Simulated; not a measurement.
# O6Sr2CuTe, PBE +U: a self-consistent calculation at fixed positions

Program: an electronic-structure code (development build), plane waves with its own PAW datasets. The cell is strained, with displaced atoms. It was generated, and needn't be a real material.

## Input

Lengths are in Å, energies in eV and positions fractional. Keys for the starting density, mixing and convergence are left out.

```yaml
crystal:
  lattice:
    - [-0.027482, 5.3348, -0.161392]
    - [5.504206, -0.027482, -0.020427]
    - [2.754284, 2.779461, -4.229031]
  atoms:
    - { symbol: O, position: [0.189883, 0.297821, 0.997592] }
    - { symbol: O, position: [0.301902, 0.76854, 0.038885] }
    - { symbol: O, position: [0.772015, 0.697008, 0.993088] }
    - { symbol: O, position: [0.673719, 0.185623, 0.004003] }
    - { symbol: O, position: [0.234019, 0.245325, 0.476776] }
    - { symbol: O, position: [0.693423, 0.704132, 0.56154] }
    - { symbol: Sr, position: [0.75432, 0.240164, 0.498456] }
    - { symbol: Sr, position: [0.252204, 0.779629, 0.462806] }
    - { symbol: Cu, position: [0.05368, 0.005204, 0.980209], spin: -0.87 }
    - { symbol: Te, position: [0.486547, 0.462794, 0.993262] }
kpoints:
  mp_grid: { grid: [4, 4, 4], shift: [0.0, 0.0, 0.5] }
magnetization:
  spin_polarized: true
scf:
  occupations: { method: fermi_dirac }
  lower_state_search: "off"
hamiltonian:
  pseudopotentials: { kind: paw }
  xc: pbe
  hubbard:
    projectors: all-electron-ortho-atomic
    sites: [{ species: Cu, l: d, u_eff: 3.21 }]
    double_counting: amf
basis:
  ecutwfc: 420
```

## Result

- Free energy: -24099.2695 eV per cell, -2409.9270 eV per atom (its zero depends on the PAW datasets)
- Valence electrons: 91
- Spin: collinear
- Total spin moment of the cell: about -1.0 μB

Electrons near each atom are the smooth valence density's integral over a sphere (radii in Å: O 0.95, Sr 1.40, Cu 1.40, Te 1.40). The spheres may overlap, only waves up to 11 Å⁻¹ are summed, and the values aren't ionic charges. The spin moments are the program's own, from other spheres that don't overlap.

| Atom | Electrons | Spin moment, μB |
|---|---|---|
| O 1 | 5.91 | -0.05 |
| O 2 | 5.76 | -0.09 |
| O 3 | 5.70 | -0.06 |
| O 4 | 5.84 | -0.02 |
| O 5 | 5.72 | -0.02 |
| O 6 | 5.83 | -0.01 |
| Sr 7 | 8.10 | 0.00 |
| Sr 8 | 8.19 | 0.00 |
| Cu 9 | 18.91 | -0.69 |
| Te 10 | 15.85 | 0.00 |

Eigenvalues of the Hubbard occupation matrices (spin up; spin down):

- Cu 9 3d: 0.32 0.98 0.99 0.99 1.00; 0.98 0.99 0.99 1.00 1.00

Long-wave Fourier components of the smooth valence density, as its integral over the cell times exp(-iG·r), in electrons:

| h k l | d, Å | Re | Im |
|---|---|---|---|
| 1 0 1 | 4.607 | -1.60 | -4.55 |
| 0 1 1 | 4.598 | 3.67 | -1.85 |
| 0 1 0 | 4.564 | 4.54 | -3.19 |
| 1 0 0 | 4.359 | 1.05 | -6.68 |
| 0 0 1 | 4.132 | 25.6 | 1.05 |
| 1 -1 0 | 3.848 | 22.6 | -4.64 |
| 1 1 1 | 3.808 | 20.6 | 1.16 |
| 1 -1 1 | 2.871 | 21.6 | 1.03 |
| 1 1 2 | 2.871 | 19.3 | -0.10 |
| 1 -1 -1 | 2.764 | 19.7 | -9.71 |
| 0 2 1 | 2.752 | 24.3 | 5.19 |
| 1 1 0 | 2.734 | 19.5 | -5.83 |
| 2 0 1 | 2.664 | 23.4 | -4.11 |
| 1 0 2 | 2.510 | 7.44 | -0.99 |

This state isn't known to be the ground state.
